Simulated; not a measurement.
# Au2In4Yb2, PBE: a self-consistent calculation at fixed positions

Program: an electronic-structure code (development build), plane waves with its own PAW datasets. The cell matches entry 4027821 of the Crystallography Open Database, at 1.001 times its volume per atom.

## Input

Lengths are in Å, energies in eV and positions fractional. Keys for the starting density, mixing and convergence are left out.

```yaml
crystal:
  lattice:
    - [2.28035513, 5.38401901, 0.0]
    - [2.28035513, -5.38401901, 0.0]
    - [0.0, 0.0, -7.55483306]
  atoms:
    - { symbol: Au, position: [0.78901, 0.21099, 0.75] }
    - { symbol: Au, position: [0.21099, 0.78901, 0.25] }
    - { symbol: In, position: [0.36479, 0.63521, 0.94911] }
    - { symbol: In, position: [0.63521, 0.36479, 0.44911] }
    - { symbol: In, position: [0.63521, 0.36479, 0.05089] }
    - { symbol: In, position: [0.36479, 0.63521, 0.55089] }
    - { symbol: Yb, position: [0.07562, 0.92438, 0.75] }
    - { symbol: Yb, position: [0.92438, 0.07562, 0.25] }
kpoints:
  mp_grid: { grid: [4, 4, 3], shift: [0.5, 0.5, 0.5] }
magnetization:
  spin_polarized: true
scf:
  occupations: { method: fermi_dirac }
hamiltonian:
  pseudopotentials: { kind: paw }
  xc: pbe
basis:
  ecutwfc: 420
```

## Result

- Free energy: -76284.2001 eV per cell, -9535.5250 eV per atom (its zero depends on the PAW datasets)
- Energy extrapolated to zero smearing: -76284.0849 eV per cell
- Valence electrons: 138
- k-points at the start of the run: 12
- Spin: collinear, with every site's spin moment under 0.01 μB

Electrons near each atom are the smooth valence density's integral over a sphere (radii in Å: Au 1.40, In 1.40, Yb 1.40). The spheres may overlap, only waves up to 11 Å⁻¹ are summed, and the values aren't ionic charges.

| Atom | Electrons |
|---|---|
| Au 1 | 17.94 |
| Au 2 | 17.94 |
| In 3 | 11.54 |
| In 4 | 11.54 |
| In 5 | 11.54 |
| In 6 | 11.54 |
| Yb 7 | 22.00 |
| Yb 8 | 22.00 |

Long-wave Fourier components of the smooth valence density, as its integral over the cell times exp(-iG·r), in electrons:

| h k l | d, Å | Re | Im |
|---|---|---|---|
| 1 -1 0 | 5.384 | -9.87 | 0.00 |
| 1 -1 1 | 4.385 | 5.50 | 0.00 |
| 1 -1 -1 | 4.385 | -5.50 | 0.00 |
| 0 1 0 | 4.200 | 16.0 | 0.00 |
| 1 0 0 | 4.200 | 16.0 | 0.00 |
| 0 0 2 | 3.777 | -35.8 | 0.00 |
| 0 1 1 | 3.671 | 1.51 | 0.00 |
| 0 1 -1 | 3.671 | -1.51 | 0.00 |
| 1 0 1 | 3.671 | -1.51 | 0.00 |
| 1 0 -1 | 3.671 | 1.51 | 0.00 |
| 1 -1 2 | 3.092 | -1.40 | 0.00 |
| 1 -1 -2 | 3.092 | -1.40 | 0.00 |
| 1 -2 0 | 2.821 | 13.4 | 0.00 |
| 2 -1 0 | 2.821 | 13.4 | 0.00 |

This state isn't known to be the ground state.
